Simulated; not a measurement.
# La3Os2O10, PBE: a self-consistent calculation at fixed positions

Program: an electronic-structure code (development build), plane waves with its own PAW datasets. The cell is strained, with displaced atoms. It was generated, and needn't be a real material.

## Input

Lengths are in Å, energies in eV and positions fractional. Keys for the starting density, mixing and convergence are left out.

```yaml
crystal:
  lattice:
    - [3.969556, 3.985816, -0.02522]
    - [4.000039, -4.016099, -0.03846]
    - [3.100365, -0.02202, -6.368802]
  atoms:
    - { symbol: La, position: [0.51595, 0.51465, 0.018543] }
    - { symbol: La, position: [0.272815, 0.803133, 0.444085] }
    - { symbol: La, position: [0.768038, 0.262536, 0.503829] }
    - { symbol: Os, position: [0.120136, 0.127231, 0.816438] }
    - { symbol: Os, position: [0.8783, 0.909775, 0.171853] }
    - { symbol: O, position: [0.86358, 0.86193, 0.869964] }
    - { symbol: O, position: [0.129944, 0.143624, 0.122153] }
    - { symbol: O, position: [0.411599, 0.905607, 0.805685] }
    - { symbol: O, position: [0.092209, 0.617067, 0.213732] }
    - { symbol: O, position: [0.5976, 0.103184, 0.216048] }
    - { symbol: O, position: [0.904381, 0.37206, 0.796962] }
    - { symbol: O, position: [0.377103, 0.43347, 0.70149] }
    - { symbol: O, position: [0.593053, 0.591552, 0.283644] }
    - { symbol: O, position: [0.193247, 0.147496, 0.49993] }
    - { symbol: O, position: [0.821557, 0.796386, 0.460562] }
kpoints:
  mp_grid: { grid: [4, 4, 3], shift: [0.5, 0.0, 0.5] }
magnetization:
  spin_polarized: false
scf:
  occupations: { method: fermi_dirac }
  lower_state_search: "off"
hamiltonian:
  pseudopotentials: { kind: paw }
  xc: pbe
basis:
  ecutwfc: 420
```

## Result

- Free energy: -47200.4565 eV per cell, -3146.6971 eV per atom (its zero depends on the PAW datasets)
- Energy extrapolated to zero smearing: -47200.3693 eV per cell
- Valence electrons: 125
- k-points at the start of the run: 24
- Spin: not polarised

Electrons near each atom are the smooth valence density's integral over a sphere (radii in Å: La 1.40, Os 1.40, O 0.95). The spheres may overlap, only waves up to 11 Å⁻¹ are summed, and the values aren't ionic charges.

| Atom | Electrons |
|---|---|
| La 1 | 8.24 |
| La 2 | 8.41 |
| La 3 | 8.13 |
| Os 4 | 15.46 |
| Os 5 | 15.82 |
| O 6 | 5.63 |
| O 7 | 5.73 |
| O 8 | 5.58 |
| O 9 | 5.64 |
| O 10 | 5.74 |
| O 11 | 5.70 |
| O 12 | 5.65 |
| O 13 | 5.74 |
| O 14 | 5.69 |
| O 15 | 5.71 |

Long-wave Fourier components of the smooth valence density, as its integral over the cell times exp(-iG·r), in electrons:

| h k l | d, Å | Re | Im |
|---|---|---|---|
| 0 0 1 | 6.344 | 3.97 | -4.85 |
| 0 1 0 | 5.341 | 17.3 | -0.85 |
| 1 0 0 | 5.312 | 13.9 | 0.25 |
| 0 1 1 | 4.992 | 21.0 | -1.25 |
| 1 0 1 | 4.953 | 18.7 | 3.19 |
| 1 -1 0 | 4.001 | 25.9 | 1.83 |
| 1 1 1 | 3.951 | 21.0 | -1.21 |
| 1 1 0 | 3.569 | 8.13 | -5.25 |
| 0 1 -1 | 3.543 | -11.5 | 0.97 |
| 1 0 -1 | 3.540 | -8.42 | 0.29 |
| 1 -1 -1 | 3.389 | 15.2 | 3.38 |
| 1 -1 1 | 3.379 | 10.0 | 4.12 |
| 0 1 2 | 3.246 | -6.57 | 3.13 |
| 1 0 2 | 3.231 | -1.30 | 1.63 |

This state isn't known to be the ground state.
